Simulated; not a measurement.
# Hg2Br2S2Se, r2SCAN: a self-consistent calculation at fixed positions

Program: an electronic-structure code (development build), plane waves with its own PAW datasets. The cell is a crystal's, with a point defect. It was generated, and needn't be a real material.

## Input

Lengths are in Å, energies in eV and positions fractional. Keys for the starting density, mixing and convergence are left out.

```yaml
crystal:
  lattice:
    - [6.436432, -0.017333, -0.038085]
    - [-0.01188, 4.443513, 0.026794]
    - [-0.262399, 0.055266, 9.187432]
  atoms:
    - { symbol: Hg, position: [0.047049, 0.242725, 0.200217] }
    - { symbol: Hg, position: [0.949418, 0.737359, 0.800458] }
    - { symbol: Br, position: [0.716475, 0.253482, 0.016399] }
    - { symbol: Br, position: [0.238287, 0.749036, 0.988819] }
    - { symbol: S, position: [0.350838, 0.254389, 0.370415] }
    - { symbol: S, position: [0.636836, 0.751529, 0.615667] }
    - { symbol: Se, position: [0.342101, 0.304919, 0.704084] }
kpoints:
  mp_grid: { grid: [3, 4, 2], shift: [0.0, 0.0, 0.5] }
magnetization:
  spin_polarized: false
scf:
  occupations: { method: fermi_dirac }
  lower_state_search: "off"
hamiltonian:
  pseudopotentials: { kind: paw }
  xc: r2scan
basis:
  ecutwfc: 500
```

## Result

- Free energy: -40528.7246 eV per cell, -5789.8178 eV per atom (its zero depends on the PAW datasets)
- Energy extrapolated to zero smearing: -40528.6279 eV per cell
- Valence electrons: 82
- k-points at the start of the run: 12
- Spin: not polarised

Electrons near each atom are the smooth valence density's integral over a sphere (radii in Å: Hg 1.40, Br 1.40, S 1.32, Se 1.40). The spheres may overlap, only waves up to 11 Å⁻¹ are summed, and the values aren't ionic charges.

| Atom | Electrons |
|---|---|
| Hg 1 | 18.45 |
| Hg 2 | 18.45 |
| Br 3 | 6.00 |
| Br 4 | 6.04 |
| S 5 | 4.94 |
| S 6 | 4.88 |
| Se 7 | 14.47 |

Long-wave Fourier components of the smooth valence density, as its integral over the cell times exp(-iG·r), in electrons:

| h k l | d, Å | Re | Im |
|---|---|---|---|
| 0 0 1 | 9.185 | 12.1 | 13.9 |
| 1 0 0 | 6.433 | 18.8 | -12.0 |
| 1 0 -1 | 5.356 | 18.3 | 10.6 |
| 1 0 1 | 5.186 | 12.7 | -3.77 |
| 0 0 2 | 4.593 | -27.2 | -7.28 |
| 0 1 0 | 4.443 | -5.20 | -12.3 |
| 0 1 1 | 4.019 | -22.1 | -2.60 |
| 0 1 -1 | 3.981 | 24.0 | 8.88 |
| 1 0 -2 | 3.800 | -13.6 | 4.74 |
| 1 0 2 | 3.678 | -21.0 | 12.5 |
| 1 -1 0 | 3.664 | 17.5 | -3.99 |
| 1 1 0 | 3.647 | -14.0 | 9.77 |
| 1 -1 -1 | 3.439 | -36.1 | -10.0 |
| 1 1 -1 | 3.401 | 40.4 | 6.89 |

This state isn't known to be the ground state.
